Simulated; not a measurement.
# O6Bi2Ag2, PBE: a self-consistent calculation at fixed positions

Program: an electronic-structure code (development build), plane waves with its own PAW datasets. The cell is strained, with displaced atoms. It was generated, and needn't be a real material.

## Input

Lengths are in Å, energies in eV and positions fractional. Keys for the starting density, mixing and convergence are left out.

```yaml
crystal:
  lattice:
    - [5.698827, 0.105437, 0.124149]
    - [-2.758103, 5.003709, -0.102391]
    - [0.057369, -3.415288, 5.497472]
  atoms:
    - { symbol: O, position: [0.513918, 0.469942, 0.766234] }
    - { symbol: O, position: [0.320464, 0.879712, 0.798241] }
    - { symbol: O, position: [0.957891, 0.256065, 0.779967] }
    - { symbol: O, position: [0.386404, 0.470755, 0.233655] }
    - { symbol: O, position: [0.748208, 0.185258, 0.221963] }
    - { symbol: O, position: [0.103243, 0.767021, 0.225274] }
    - { symbol: Bi, position: [0.376274, 0.672557, 0.056948] }
    - { symbol: Bi, position: [0.643155, 0.328477, 0.967859] }
    - { symbol: Ag, position: [0.099603, 0.243267, 0.3869] }
    - { symbol: Ag, position: [0.883487, 0.738396, 0.601695] }
kpoints:
  mp_grid: { grid: [4, 4, 4], shift: [0.0, 0.5, 0.5] }
magnetization:
  spin_polarized: false
scf:
  occupations: { method: fermi_dirac }
  lower_state_search: "off"
hamiltonian:
  pseudopotentials: { kind: paw }
  xc: pbe
basis:
  ecutwfc: 420
```

## Result

- Free energy: -43367.2323 eV per cell, -4336.7232 eV per atom (its zero depends on the PAW datasets)
- Energy extrapolated to zero smearing: -43367.1811 eV per cell
- Valence electrons: 104
- k-points at the start of the run: 32
- Spin: not polarised

Electrons near each atom are the smooth valence density's integral over a sphere (radii in Å: O 0.95, Bi 1.40, Ag 1.40). The spheres may overlap, only waves up to 11 Å⁻¹ are summed, and the values aren't ionic charges.

| Atom | Electrons |
|---|---|
| O 1 | 5.62 |
| O 2 | 5.56 |
| O 3 | 5.53 |
| O 4 | 5.64 |
| O 5 | 5.52 |
| O 6 | 5.58 |
| Bi 7 | 13.13 |
| Bi 8 | 12.92 |
| Ag 9 | 17.93 |
| Ag 10 | 17.76 |

Long-wave Fourier components of the smooth valence density, as its integral over the cell times exp(-iG·r), in electrons:

| h k l | d, Å | Re | Im |
|---|---|---|---|
| 0 0 1 | 5.466 | 2.45 | -2.81 |
| 1 0 0 | 4.859 | 7.70 | -2.22 |
| 0 1 -1 | 4.853 | 3.22 | -1.83 |
| 1 -1 0 | 4.622 | 7.36 | 2.17 |
| 1 -1 1 | 4.282 | -4.64 | 2.12 |
| 0 1 0 | 4.269 | -14.2 | -3.10 |
| 1 0 -1 | 4.237 | -16.9 | 1.16 |
| 1 0 1 | 3.228 | -39.3 | -3.51 |
| 0 1 -2 | 3.211 | -35.8 | 0.08 |
| 1 -1 -1 | 3.071 | -34.6 | -0.58 |
| 1 1 -1 | 2.947 | 26.0 | 4.29 |
| 1 -2 1 | 2.853 | 29.1 | -3.06 |
| 2 -1 0 | 2.846 | 24.1 | -0.67 |
| 1 -1 2 | 2.782 | -10.0 | -3.83 |

This state isn't known to be the ground state.
